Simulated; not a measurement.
# ScMnS2, r2SCAN: a self-consistent calculation at fixed positions

Program: an electronic-structure code (development build), plane waves with its own PAW datasets. The cell is a known structure type with other elements put in, then strained and with its atoms displaced. It was generated, and needn't be a real material.

## Input

Lengths are in Å, energies in eV and positions fractional. Keys for the starting density, mixing and convergence are left out.

```yaml
crystal:
  lattice:
    - [3.49764, -0.042025, -0.032294]
    - [-1.785215, 3.164545, 0.064568]
    - [-1.819089, 1.16951, 6.538822]
  atoms:
    - { symbol: Sc, position: [0.037861, 0.037182, 0.98467], spin: 0.6 }
    - { symbol: Mn, position: [0.54034, 0.535118, 0.509463], spin: -0.05 }
    - { symbol: S, position: [0.238027, 0.793918, 0.679291], spin: 0.6 }
    - { symbol: S, position: [0.66179, 0.183333, 0.291957], spin: 0.6 }
kpoints:
  mp_grid: { grid: [6, 6, 3], shift: [0.5, 0.5, 0.0] }
magnetization:
  spin_polarized: true
scf:
  occupations: { method: fermi_dirac }
hamiltonian:
  pseudopotentials: { kind: paw }
  xc: r2scan
basis:
  ecutwfc: 500
```

## Result

- Free energy: -7860.8466 eV per cell, -1965.2117 eV per atom (its zero depends on the PAW datasets)
- Energy extrapolated to zero smearing: -7860.8290 eV per cell
- Valence electrons: 38
- k-points at the start of the run: 54
- Spin: collinear
- Total spin moment of the cell: about -4.0 μB

Electrons near each atom are the smooth valence density's integral over a sphere (radii in Å: Sc 1.40, Mn 1.40, S 1.32). The spheres may overlap, only waves up to 11 Å⁻¹ are summed, and the values aren't ionic charges. The spin moments are the program's own, from other spheres that don't overlap.

| Atom | Electrons | Spin moment, μB |
|---|---|---|
| Sc 1 | 9.38 | 0.25 |
| Mn 2 | 14.54 | -3.83 |
| S 3 | 5.63 | -0.07 |
| S 4 | 5.52 | -0.05 |

Long-wave Fourier components of the smooth valence density, as its integral over the cell times exp(-iG·r), in electrons:

| h k l | d, Å | Re | Im |
|---|---|---|---|
| 0 0 1 | 6.503 | -7.72 | 1.37 |
| 0 0 2 | 3.252 | 12.7 | -0.84 |
| 0 1 0 | 3.087 | -2.12 | 0.94 |
| 1 -1 -1 | 3.062 | -2.80 | -0.73 |
| 0 1 1 | 3.018 | 10.9 | -4.70 |
| 1 0 0 | 2.990 | -5.17 | 0.72 |
| 1 -1 0 | 2.917 | 11.4 | -1.63 |
| 1 0 -1 | 2.890 | 11.6 | -4.93 |
| 1 -1 -2 | 2.645 | 18.5 | -0.06 |
| 0 1 -1 | 2.605 | 17.7 | -3.38 |
| 1 0 1 | 2.571 | 17.8 | -2.15 |
| 0 1 2 | 2.485 | -2.17 | 3.13 |
| 1 0 -2 | 2.392 | -1.59 | -0.55 |
| 1 -1 1 | 2.385 | -2.47 | 1.72 |

This state isn't known to be the ground state.
